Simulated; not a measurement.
# N8, a composed functional: a self-consistent calculation at fixed positions

Program: an electronic-structure code (development build), plane waves with its own PAW datasets. The cell is strained, with displaced atoms. It was generated, and needn't be a real material.

## Input

Lengths are in Å, energies in eV and positions fractional. Keys for the starting density, mixing and convergence are left out.

```yaml
crystal:
  lattice:
    - [5.58901092, -0.02046161, -0.00294443]
    - [-0.02046161, 5.60831817, -0.01132194]
    - [-0.00294443, -0.01132194, 5.60475859]
  atoms:
    - { symbol: "N", position: [0.07329824, 0.03709238, 0.06496474] }
    - { symbol: "N", position: [0.44606868, 0.95197515, 0.55101975] }
    - { symbol: "N", position: [0.57554169, 0.45441412, 0.94471029] }
    - { symbol: "N", position: [0.9550053, 0.55378729, 0.44118146] }
    - { symbol: "N", position: [0.95780446, 0.93572049, 0.94040349] }
    - { symbol: "N", position: [0.56500606, 0.05429449, 0.4567833] }
    - { symbol: "N", position: [0.44241794, 0.5447173, 0.05474617] }
    - { symbol: "N", position: [0.04172009, 0.45418534, 0.55196946] }
kpoints:
  mp_grid: { grid: [2, 2, 2], shift: [0, 0, 0] }
magnetization:
  spin_polarized: false
scf:
  occupations: { method: fermi_dirac }
hamiltonian:
  pseudopotentials: { kind: paw }
  xc:
    exchange: pbe
    correlation: pbe
    exx: [{ coeff: 0.245, omega: 0.45 }, { coeff: 0.105 }]
basis:
  ecutwfc: 420
```

## Result

The hybrid ran on the mesh above. Its free energy and density were then corrected to a 3×3×3 mesh, by adding the change that a PBE run showed between the two meshes.

- Free energy: -3068.8598 eV per cell, -383.6075 eV per atom (its zero depends on the PAW datasets)
- Valence electrons: 40
- k-points at the start of the run: 8
- Spin: not polarised

Electrons near each atom are the smooth valence density's integral over a sphere (radii in Å: N 1.02). The spheres may overlap, only waves up to 11 Å⁻¹ are summed, and the values aren't ionic charges.

| Atom | Electrons |
|---|---|
| N 1 | 5.52 |
| N 2 | 5.84 |
| N 3 | 5.56 |
| N 4 | 6.08 |
| N 5 | 5.52 |
| N 6 | 5.84 |
| N 7 | 5.56 |
| N 8 | 6.08 |

Long-wave Fourier components of the smooth valence density, as its integral over the cell times exp(-iG·r), in electrons:

| h k l | d, Å | Re | Im |
|---|---|---|---|
| 0 1 0 | 5.608 | -0.17 | 0.73 |
| 0 0 1 | 5.605 | -0.33 | -0.09 |
| 1 0 0 | 5.589 | 0.50 | 0.02 |
| 1 -1 0 | 3.973 | -0.77 | -1.86 |
| 0 1 -1 | 3.972 | -0.28 | 0.47 |
| 1 0 -1 | 3.960 | 0.43 | -0.28 |
| 0 1 1 | 3.956 | -0.38 | 0.68 |
| 1 0 1 | 3.955 | -0.70 | -0.86 |
| 1 1 0 | 3.944 | -0.08 | -0.05 |
| 1 -1 1 | 3.245 | 23.2 | -1.65 |
| 1 -1 -1 | 3.238 | 22.9 | -1.11 |
| 1 1 -1 | 3.231 | 22.6 | -0.65 |
| 1 1 1 | 3.220 | 22.7 | -0.89 |
| 0 2 0 | 2.804 | 19.7 | 0.41 |

This state isn't known to be the ground state.
